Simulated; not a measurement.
# S8Pr6, a composed functional: a self-consistent calculation at fixed positions

Program: an electronic-structure code (development build), plane waves with its own PAW datasets. The cell is disordered. It was generated, and needn't be a real material.

## Input

Lengths are in Å, energies in eV and positions fractional. Keys for the starting density, mixing and convergence are left out.

```yaml
crystal:
  lattice:
    - [6.845852, -1.599214, -1.133293]
    - [-0.148741, 7.219509, -0.354509]
    - [0.180875, -1.196164, 6.788012]
  atoms:
    - { symbol: S, position: [0.553543, 0.396704, 0.611407] }
    - { symbol: S, position: [0.211572, 0.649691, 0.411095] }
    - { symbol: S, position: [0.543015, 0.565798, 0.929924] }
    - { symbol: S, position: [0.167598, 0.078725, 0.503673] }
    - { symbol: S, position: [0.260726, 0.928149, 0.214467] }
    - { symbol: S, position: [0.263307, 0.353366, 0.756184] }
    - { symbol: S, position: [0.507845, 0.58119, 0.390211] }
    - { symbol: S, position: [0.831032, 0.041624, 0.902812] }
    - { symbol: Pr, position: [0.12184, 0.841206, 0.789987] }
    - { symbol: Pr, position: [0.995721, 0.457628, 0.017956] }
    - { symbol: Pr, position: [0.919055, 0.342951, 0.494968] }
    - { symbol: Pr, position: [0.533482, 0.988331, 0.574001] }
    - { symbol: Pr, position: [0.827665, 0.855667, 0.22798] }
    - { symbol: Pr, position: [0.533414, 0.234977, 0.102045] }
kpoints:
  mp_grid: { grid: [3, 3, 3], shift: [0.5, 0.0, 0.5] }
magnetization:
  spin_polarized: false
scf:
  occupations: { method: fermi_dirac, width: 0.0968 }
  lower_state_search: standard
hamiltonian:
  pseudopotentials: { kind: paw }
  xc: { exchange: r2scan, correlation: pbesol }
basis:
  ecutwfc: 500
```

## Result

- Free energy: -49026.1755 eV per cell, -3501.8697 eV per atom (its zero depends on the PAW datasets)
- Energy extrapolated to zero smearing: -49025.3564 eV per cell
- Valence electrons: 126
- k-points at the start of the run: 14
- Spin: not polarised

Electrons near each atom are the smooth valence density's integral over a sphere (radii in Å: S 1.32, Pr 1.40). The spheres may overlap, only waves up to 11 Å⁻¹ are summed, and the values aren't ionic charges.

| Atom | Electrons |
|---|---|
| S 1 | 5.52 |
| S 2 | 5.52 |
| S 3 | 5.49 |
| S 4 | 5.62 |
| S 5 | 5.50 |
| S 6 | 5.59 |
| S 7 | 5.44 |
| S 8 | 5.44 |
| Pr 9 | 10.44 |
| Pr 10 | 10.48 |
| Pr 11 | 10.51 |
| Pr 12 | 10.51 |
| Pr 13 | 10.46 |
| Pr 14 | 10.42 |

Long-wave Fourier components of the smooth valence density, as its integral over the cell times exp(-iG·r), in electrons:

| h k l | d, Å | Re | Im |
|---|---|---|---|
| 1 0 0 | 6.838 | 2.45 | 0.26 |
| 0 1 0 | 6.798 | 2.62 | -4.17 |
| 0 0 1 | 6.644 | -4.07 | -0.73 |
| 1 -1 0 | 5.621 | -8.98 | -6.53 |
| 0 1 -1 | 5.494 | -8.88 | 1.07 |
| 1 0 -1 | 5.177 | -3.58 | 3.39 |
| 1 -1 1 | 4.478 | 4.79 | -8.88 |
| 1 0 1 | 4.438 | 13.4 | 5.45 |
| 1 1 0 | 4.287 | 3.32 | 5.49 |
| 0 1 1 | 4.246 | -0.49 | 0.47 |
| 1 -1 -1 | 4.126 | 4.70 | -5.14 |
| 1 1 -1 | 4.111 | -2.17 | 8.91 |
| 2 -1 0 | 3.442 | -17.7 | 9.94 |
| 1 -2 0 | 3.426 | 1.11 | -14.1 |

This state isn't known to be the ground state.
